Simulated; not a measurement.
# Br2Zn2O8H2, PBE: a self-consistent calculation at fixed positions

Program: an electronic-structure code (development build), plane waves with its own PAW datasets. The cell is a known structure type with other elements put in, then strained and with its atoms displaced. It was generated, and needn't be a real material.

## Input

Lengths are in Å, energies in eV and positions fractional. Keys for the starting density, mixing and convergence are left out.

```yaml
crystal:
  lattice:
    - [4.542728, 0.036492, -0.000961]
    - [2.227515, -5.206693, -0.055968]
    - [0.003341, -0.062493, -6.278121]
  atoms:
    - { symbol: Br, position: [0.796742, 0.394051, 0.645712] }
    - { symbol: Br, position: [0.177051, 0.611648, 0.152495] }
    - { symbol: Zn, position: [0.49269, 0.990162, 0.913783] }
    - { symbol: Zn, position: [0.473858, 0.99715, 0.394653] }
    - { symbol: O, position: [0.707874, 0.102672, 0.639121] }
    - { symbol: O, position: [0.808353, 0.880743, 0.155808] }
    - { symbol: O, position: [0.036701, 0.303704, 0.435982] }
    - { symbol: O, position: [0.371411, 0.69052, 0.920725] }
    - { symbol: O, position: [0.567149, 0.309824, 0.431726] }
    - { symbol: O, position: [0.890051, 0.683655, 0.921196] }
    - { symbol: O, position: [0.215476, 0.166855, 0.142638] }
    - { symbol: O, position: [0.401023, 0.813998, 0.656703] }
    - { symbol: H, position: [0.016054, 0.35001, 0.130114] }
    - { symbol: H, position: [0.367893, 0.67431, 0.649195] }
kpoints:
  mp_grid: { grid: [4, 4, 3], shift: [0.5, 0.5, 0.0] }
magnetization:
  spin_polarized: false
scf:
  occupations: { method: fermi_dirac }
  lower_state_search: "off"
hamiltonian:
  pseudopotentials: { kind: paw }
  xc: pbe
basis:
  ecutwfc: 420
```

## Result

- Free energy: -16747.3718 eV per cell, -1196.2408 eV per atom (its zero depends on the PAW datasets)
- Energy extrapolated to zero smearing: -16747.2554 eV per cell
- Valence electrons: 88
- k-points at the start of the run: 24
- Spin: not polarised

Electrons near each atom are the smooth valence density's integral over a sphere (radii in Å: Br 1.40, Zn 1.40, O 0.95, H 0.66). The spheres may overlap, only waves up to 11 Å⁻¹ are summed, and the values aren't ionic charges.

| Atom | Electrons |
|---|---|
| Br 1 | 7.29 |
| Br 2 | 7.00 |
| Zn 3 | 11.99 |
| Zn 4 | 11.81 |
| O 5 | 5.63 |
| O 6 | 5.72 |
| O 7 | 5.77 |
| O 8 | 5.66 |
| O 9 | 5.64 |
| O 10 | 5.62 |
| O 11 | 5.79 |
| O 12 | 5.97 |
| H 13 | 0.82 |
| H 14 | 1.41 |

Long-wave Fourier components of the smooth valence density, as its integral over the cell times exp(-iG·r), in electrons:

| h k l | d, Å | Re | Im |
|---|---|---|---|
| 0 0 1 | 6.277 | 0.21 | -0.42 |
| 0 1 0 | 5.224 | 17.4 | 1.65 |
| 1 0 0 | 4.191 | -17.7 | -0.36 |
| 1 1 0 | 4.141 | -18.1 | -2.84 |
| 0 1 1 | 4.056 | -7.20 | 16.3 |
| 0 1 -1 | 3.975 | 8.14 | 19.5 |
| 1 0 -1 | 3.497 | 10.7 | 1.15 |
| 1 0 1 | 3.474 | -1.09 | -12.1 |
| 1 1 1 | 3.471 | -1.42 | 13.0 |
| 1 1 -1 | 3.442 | -12.7 | -2.93 |
| 0 0 2 | 3.139 | 9.86 | 6.49 |
| 1 -1 0 | 2.786 | -20.5 | 4.71 |
| 1 2 0 | 2.742 | -20.5 | 1.83 |
| 0 1 2 | 2.715 | -0.68 | 1.58 |

This state isn't known to be the ground state.
